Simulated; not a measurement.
# BrAu2S4Ba, a composed functional: a self-consistent calculation at fixed positions

Program: an electronic-structure code (development build), plane waves with its own PAW datasets. The cell is a known structure type with other elements put in, at an estimated volume. It was generated, and needn't be a real material.

## Input

Lengths are in Å, energies in eV and positions fractional. Keys for the starting density, mixing and convergence are left out.

```yaml
crystal:
  lattice:
    - [-3.485481, 3.485481, 4.092428]
    - [3.485481, -3.485481, 4.092428]
    - [3.485481, 3.485481, -4.092428]
  atoms:
    - { symbol: Br, position: [0.5, 0.5, 0.0] }
    - { symbol: Au, position: [0.75, 0.25, 0.5] }
    - { symbol: Au, position: [0.25, 0.75, 0.5] }
    - { symbol: S, position: [0.5323, 0.5323, 0.3766] }
    - { symbol: S, position: [0.4677, 0.8443, 0.0] }
    - { symbol: S, position: [0.1557, 0.1557, 0.6234] }
    - { symbol: S, position: [0.8443, 0.4677, 0.0] }
    - { symbol: Ba, position: [0.0, 0.0, 0.0] }
kpoints:
  mp_grid: { grid: [2, 2, 3], shift: [0, 0, 0] }
magnetization:
  spin_polarized: false
scf:
  occupations: { method: fermi_dirac }
hamiltonian:
  pseudopotentials: { kind: paw }
  xc:
    exchange: pbe
    correlation: pbe
    exx: { coeff: 0.241, omega: 0.159 }
basis:
  ecutwfc: 420
```

## Result

The hybrid ran on the mesh above. Its free energy and density were then corrected to a 4×4×4 mesh, by adding the change that a PBE run showed between the two meshes.

- Free energy: -38651.5842 eV per cell, -4831.4480 eV per atom (its zero depends on the PAW datasets)
- Valence electrons: 79
- k-points at the start of the run: 6
- Spin: not polarised

Electrons near each atom are the smooth valence density's integral over a sphere (radii in Å: Br 1.40, Au 1.40, S 1.32, Ba 1.40). The spheres may overlap, only waves up to 11 Å⁻¹ are summed, and the values aren't ionic charges.

| Atom | Electrons |
|---|---|
| Br 1 | 6.43 |
| Au 2 | 17.72 |
| Au 3 | 17.72 |
| S 4 | 5.32 |
| S 5 | 5.32 |
| S 6 | 5.32 |
| S 7 | 5.32 |
| Ba 8 | 7.30 |

Long-wave Fourier components of the smooth valence density, as its integral over the cell times exp(-iG·r), in electrons:

| h k l | d, Å | Re | Im |
|---|---|---|---|
| 0 1 0 | 5.307 | -2.26 | 0.00 |
| 0 1 -1 | 5.307 | -2.26 | 0.00 |
| 1 0 0 | 5.307 | -2.26 | 0.00 |
| 1 0 -1 | 5.307 | -2.26 | 0.00 |
| 0 0 1 | 4.929 | -17.9 | 0.00 |
| 1 -1 0 | 4.929 | -17.9 | 0.00 |
| 1 1 -1 | 4.092 | -25.5 | 0.00 |
| 1 -1 1 | 3.486 | 24.7 | 0.00 |
| 1 -1 -1 | 3.486 | 24.7 | 0.00 |
| 0 2 -1 | 3.149 | 30.3 | 8.89 |
| 1 1 0 | 3.149 | 30.3 | -8.89 |
| 1 1 -2 | 3.149 | 30.3 | -8.90 |
| 2 0 -1 | 3.149 | 30.3 | 8.89 |
| 0 1 1 | 2.913 | 2.22 | 5.40 |

This state isn't known to be the ground state.
